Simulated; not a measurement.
# Nb6In2, PBE: a self-consistent calculation at fixed positions

Program: an electronic-structure code (development build), plane waves with its own PAW datasets. The cell is a known structure type with other elements put in, at an estimated volume. It was generated, and needn't be a real material.

## Input

Lengths are in Å, energies in eV and positions fractional. Keys for the starting density, mixing and convergence are left out.

```yaml
crystal:
  lattice:
    - [5.12730627, 0.0, 0.0]
    - [0.0, 5.12730627, 0.0]
    - [0.0, 0.0, 5.12730627]
  atoms:
    - { symbol: Nb, position: [0.25, 0.0, 0.5] }
    - { symbol: Nb, position: [0.5, 0.75, 0.0] }
    - { symbol: Nb, position: [0.75, 0.0, 0.5] }
    - { symbol: Nb, position: [0.5, 0.25, 0.0] }
    - { symbol: Nb, position: [0.0, 0.5, 0.75] }
    - { symbol: Nb, position: [0.0, 0.5, 0.25] }
    - { symbol: In, position: [0.0, 0.0, 0.0] }
    - { symbol: In, position: [0.5, 0.5, 0.5] }
kpoints:
  mp_grid: { grid: [4, 4, 4], shift: [0.0, 0.0, 0.0] }
magnetization:
  spin_polarized: true
  magnetic_field: -299.82
scf:
  occupations: { method: cold, width: 0.025 }
hamiltonian:
  pseudopotentials: { kind: paw }
  xc: pbe
basis:
  ecutwfc: 420
```

## Result

- Free energy: -38508.2551 eV per cell, -4813.5319 eV per atom (its zero depends on the PAW datasets)
- Energy extrapolated to zero smearing: -38508.2559 eV per cell
- Valence electrons: 104
- k-points at the start of the run: 10
- Spin: collinear
- Total spin moment of the cell: about -0.3 μB

Electrons near each atom are the smooth valence density's integral over a sphere (radii in Å: Nb 1.40, In 1.40). The spheres may overlap, only waves up to 11 Å⁻¹ are summed, and the values aren't ionic charges. The spin moments are the program's own, from other spheres that don't overlap.

| Atom | Electrons | Spin moment, μB |
|---|---|---|
| Nb 1 | 11.63 | -0.03 |
| Nb 2 | 11.63 | -0.03 |
| Nb 3 | 11.63 | -0.03 |
| Nb 4 | 11.63 | -0.03 |
| Nb 5 | 11.63 | -0.03 |
| Nb 6 | 11.63 | -0.03 |
| In 7 | 12.06 | 0.00 |
| In 8 | 12.06 | 0.00 |

Long-wave Fourier components of the smooth valence density, as its integral over the cell times exp(-iG·r), in electrons:

| h k l | d, Å | Re | Im |
|---|---|---|---|
| 0 1 1 | 3.626 | 1.15 | 0.00 |
| 0 1 -1 | 3.626 | 1.15 | 0.00 |
| 1 0 1 | 3.626 | 1.15 | 0.00 |
| 1 0 -1 | 3.626 | 1.15 | 0.00 |
| 1 1 0 | 3.626 | 1.15 | 0.00 |
| 1 -1 0 | 3.626 | 1.15 | 0.00 |
| 0 0 2 | 2.564 | 24.1 | 0.00 |
| 0 2 0 | 2.564 | 24.1 | 0.00 |
| 2 0 0 | 2.564 | 24.1 | 0.00 |
| 0 1 2 | 2.293 | 18.8 | 0.00 |
| 0 1 -2 | 2.293 | 18.8 | 0.00 |
| 0 2 1 | 2.293 | -18.8 | 0.00 |
| 0 2 -1 | 2.293 | -18.8 | 0.00 |
| 1 0 2 | 2.293 | -18.8 | 0.00 |

This state isn't known to be the ground state.
